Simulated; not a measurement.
# Y2Nb2O8, a composed functional: a self-consistent calculation at fixed positions

Program: an electronic-structure code (development build), plane waves with its own PAW datasets. The cell is a known structure type with other elements put in, at an estimated volume. It was generated, and needn't be a real material.

## Input

Lengths are in Å, energies in eV and positions fractional. Keys for the starting density, mixing and convergence are left out.

```yaml
crystal:
  lattice:
    - [-3.62632438, 3.62632438, 3.2030835]
    - [3.62632438, -3.62632438, 3.2030835]
    - [3.62632438, 3.62632438, -3.2030835]
  atoms:
    - { symbol: "Y", position: [0.875, 0.125, 0.75] }
    - { symbol: "Y", position: [0.125, 0.875, 0.25] }
    - { symbol: Nb, position: [0.625, 0.375, 0.25] }
    - { symbol: Nb, position: [0.375, 0.625, 0.75] }
    - { symbol: O, position: [0.6353, 0.2001, 0.4352] }
    - { symbol: O, position: [0.2001, 0.2649, 0.5648] }
    - { symbol: O, position: [0.2649, 0.2001, 0.0648] }
    - { symbol: O, position: [0.2001, 0.6353, 0.9352] }
    - { symbol: O, position: [0.3647, 0.7999, 0.5648] }
    - { symbol: O, position: [0.7999, 0.3647, 0.0648] }
    - { symbol: O, position: [0.7351, 0.7999, 0.9352] }
    - { symbol: O, position: [0.7999, 0.7351, 0.4352] }
kpoints:
  mp_grid: { grid: [4, 4, 4], shift: [0.0, 0.0, 0.0] }
magnetization:
  spin_polarized: false
scf:
  occupations: { method: cold, width: 0.0178 }
  lower_state_search: "off"
hamiltonian:
  pseudopotentials: { kind: paw }
  xc:
    exchange: { pbe: { weight: 1.0, kappa: 0.723, mu: 0.1396 } }
    correlation: pbesol
basis:
  ecutwfc: 420
```

## Result

- Free energy: -21134.1909 eV per cell, -1761.1826 eV per atom (its zero depends on the PAW datasets)
- Energy extrapolated to zero smearing: -21134.1909 eV per cell
- Valence electrons: 96
- k-points at the start of the run: 13
- Spin: not polarised

Electrons near each atom are the smooth valence density's integral over a sphere (radii in Å: Y 1.40, Nb 1.40, O 0.95). The spheres may overlap, only waves up to 11 Å⁻¹ are summed, and the values aren't ionic charges.

| Atom | Electrons |
|---|---|
| Y 1 | 8.85 |
| Y 2 | 8.85 |
| Nb 3 | 13.75 |
| Nb 4 | 13.75 |
| O 5 | 5.84 |
| O 6 | 5.84 |
| O 7 | 5.84 |
| O 8 | 5.84 |
| O 9 | 5.84 |
| O 10 | 5.84 |
| O 11 | 5.84 |
| O 12 | 5.84 |

Long-wave Fourier components of the smooth valence density, as the integral over the cell of the density times exp(-iG·r), in electrons:

| h k l | d, Å | Re | Im |
|---|---|---|---|
| 1 0 -1 | 4.801 | -4.09 | 0.00 |
| 0 1 0 | 4.801 | -4.09 | 0.00 |
| 0 1 -1 | 4.801 | 4.09 | 0.00 |
| 1 0 0 | 4.801 | -4.09 | 0.00 |
| 1 -1 -1 | 3.626 | 34.8 | 0.00 |
| 1 -1 1 | 3.626 | -34.8 | 0.00 |
| 0 1 1 | 2.894 | -12.5 | 0.00 |
| 0 1 -2 | 2.894 | 12.5 | 0.00 |
| 1 0 1 | 2.894 | 12.5 | 0.00 |
| 1 0 -2 | 2.894 | 12.5 | 0.00 |
| 1 -2 0 | 2.894 | 12.5 | 0.00 |
| 1 -2 1 | 2.894 | 12.5 | 0.00 |
| 2 -1 0 | 2.894 | 12.5 | 0.00 |
| 2 -1 -1 | 2.894 | -12.5 | 0.00 |

This state isn't known to be the ground state.
